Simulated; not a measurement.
# NaZn4In3, r2SCAN: a self-consistent calculation at fixed positions

Program: an electronic-structure code (development build), plane waves with its own PAW datasets. The cell is a known structure type with other elements put in, then strained and with its atoms displaced. It was generated, and needn't be a real material.

## Input

Lengths are in Å, energies in eV and positions fractional. Keys for the starting density, mixing and convergence are left out.

```yaml
crystal:
  lattice:
    - [4.116133, 0.069727, 0.007153]
    - [0.069727, 4.051507, 0.06742]
    - [0.017756, 0.167362, 10.072422]
  atoms:
    - { symbol: Na, position: [0.955228, 0.054967, 0.490828] }
    - { symbol: Zn, position: [0.993534, 0.49749, 0.163773] }
    - { symbol: Zn, position: [0.57498, 0.987052, 0.152653] }
    - { symbol: Zn, position: [0.995264, 0.517071, 0.835152] }
    - { symbol: Zn, position: [0.493405, 0.034349, 0.842582] }
    - { symbol: In, position: [0.438352, 0.478805, 0.28262] }
    - { symbol: In, position: [0.535094, 0.52103, 0.715112] }
    - { symbol: In, position: [0.908952, 0.105575, 0.011944] }
kpoints:
  mp_grid: { grid: [5, 5, 2], shift: [0.5, 0.0, 0.0] }
magnetization:
  spin_polarized: false
scf:
  occupations: { method: cold, width: 0.25 }
  lower_state_search: "off"
hamiltonian:
  pseudopotentials: { kind: paw }
  xc: r2scan
basis:
  ecutwfc: 500
```

## Result

- Free energy: -31620.3755 eV per cell, -3952.5469 eV per atom (its zero depends on the PAW datasets)
- Energy extrapolated to zero smearing: -31620.3821 eV per cell
- Valence electrons: 96
- k-points at the start of the run: 26
- Spin: not polarised

Electrons near each atom are the smooth valence density's integral over a sphere (radii in Å: Na 1.40, Zn 1.40, In 1.40). The spheres may overlap, only waves up to 11 Å⁻¹ are summed, and the values aren't ionic charges.

| Atom | Electrons |
|---|---|
| Na 1 | 8.14 |
| Zn 2 | 11.87 |
| Zn 3 | 12.01 |
| Zn 4 | 11.61 |
| Zn 5 | 11.57 |
| In 6 | 11.85 |
| In 7 | 11.85 |
| In 8 | 12.20 |

Long-wave Fourier components of the smooth valence density, as its integral over the cell times exp(-iG·r), in electrons:

| h k l | d, Å | Re | Im |
|---|---|---|---|
| 0 0 1 | 10.068 | 23.3 | -1.22 |
| 0 0 2 | 5.034 | -18.6 | -1.24 |
| 1 0 0 | 4.114 | -1.93 | 10.4 |
| 0 1 0 | 4.048 | -4.56 | -8.74 |
| 1 0 1 | 3.812 | 3.06 | 3.37 |
| 1 0 -1 | 3.805 | 4.81 | 8.09 |
| 0 1 1 | 3.800 | 3.36 | -4.23 |
| 0 1 -1 | 3.713 | 6.36 | -2.43 |
| 0 0 3 | 3.356 | -24.1 | -3.84 |
| 0 1 2 | 3.207 | 30.7 | -7.29 |
| 1 0 2 | 3.190 | 31.1 | 5.16 |
| 1 0 -2 | 3.182 | 18.1 | 6.47 |
| 0 1 -2 | 3.105 | 26.4 | -6.64 |
| 1 1 0 | 2.936 | -5.29 | 4.86 |

This state isn't known to be the ground state.
